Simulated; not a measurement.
# Cs2NaVCl6, r2SCAN: a self-consistent calculation at fixed positions

Program: an electronic-structure code (development build), plane waves with its own PAW datasets. The cell is strained, with displaced atoms. It was generated, and needn't be a real material.

## Input

Lengths are in Å, energies in eV and positions fractional. Keys for the starting density, mixing and convergence are left out.

```yaml
crystal:
  lattice:
    - [-0.037053, 5.314784, 5.253528]
    - [5.221465, -0.032409, 5.248884]
    - [5.200943, 5.289618, -0.011887]
  atoms:
    - { symbol: Cs, position: [0.269942, 0.296836, 0.193109] }
    - { symbol: Cs, position: [0.736503, 0.802207, 0.697894] }
    - { symbol: Na, position: [0.492932, 0.537373, 0.478414] }
    - { symbol: V, position: [0.00283, 0.015725, 0.999634] }
    - { symbol: Cl, position: [0.220757, 0.758358, 0.741396] }
    - { symbol: Cl, position: [0.779026, 0.2356, 0.783475] }
    - { symbol: Cl, position: [0.782437, 0.247595, 0.223441] }
    - { symbol: Cl, position: [0.239235, 0.750435, 0.258927] }
    - { symbol: Cl, position: [0.78494, 0.760504, 0.217] }
    - { symbol: Cl, position: [0.264431, 0.203351, 0.759334] }
kpoints:
  mp_grid: { grid: [3, 3, 3], shift: [0.5, 0.5, 0.0] }
magnetization:
  spin_polarized: false
scf:
  occupations: { method: fermi_dirac }
  lower_state_search: "off"
hamiltonian:
  pseudopotentials: { kind: paw }
  xc: r2scan
basis:
  ecutwfc: 500
```

## Result

- Free energy: -22297.1468 eV per cell, -2229.7147 eV per atom (its zero depends on the PAW datasets)
- Energy extrapolated to zero smearing: -22296.9625 eV per cell
- Valence electrons: 82
- k-points at the start of the run: 14
- Spin: not polarised

Electrons near each atom are the smooth valence density's integral over a sphere (radii in Å: Cs 1.40, Na 1.40, V 1.40, Cl 1.28). The spheres may overlap, only waves up to 11 Å⁻¹ are summed, and the values aren't ionic charges.

| Atom | Electrons |
|---|---|
| Cs 1 | 6.68 |
| Cs 2 | 6.69 |
| Na 3 | 8.31 |
| V 4 | 11.82 |
| Cl 5 | 6.23 |
| Cl 6 | 6.24 |
| Cl 7 | 6.24 |
| Cl 8 | 6.23 |
| Cl 9 | 6.23 |
| Cl 10 | 6.24 |

Long-wave Fourier components of the smooth valence density, as the integral over the cell of the density times exp(-iG·r), in electrons:

| h k l | d, Å | Re | Im |
|---|---|---|---|
| 1 0 0 | 6.109 | 6.41 | -0.85 |
| 0 1 0 | 6.101 | 6.67 | 1.11 |
| 0 0 1 | 6.070 | 6.61 | -0.93 |
| 1 1 1 | 6.052 | 5.99 | -1.12 |
| 1 0 1 | 5.318 | 18.6 | -0.19 |
| 1 1 0 | 5.257 | 18.6 | 1.15 |
| 0 1 1 | 5.229 | 17.6 | -2.16 |
| 1 -1 0 | 3.749 | 15.2 | 3.73 |
| 0 1 -1 | 3.741 | 14.2 | -11.9 |
| 2 1 1 | 3.736 | 16.0 | 2.16 |
| 1 0 -1 | 3.713 | 15.9 | -0.05 |
| 1 1 2 | 3.709 | 15.9 | 4.13 |
| 1 2 1 | 3.702 | 15.3 | -9.32 |
| 1 -1 1 | 3.209 | 2.99 | -2.24 |

This state isn't known to be the ground state.
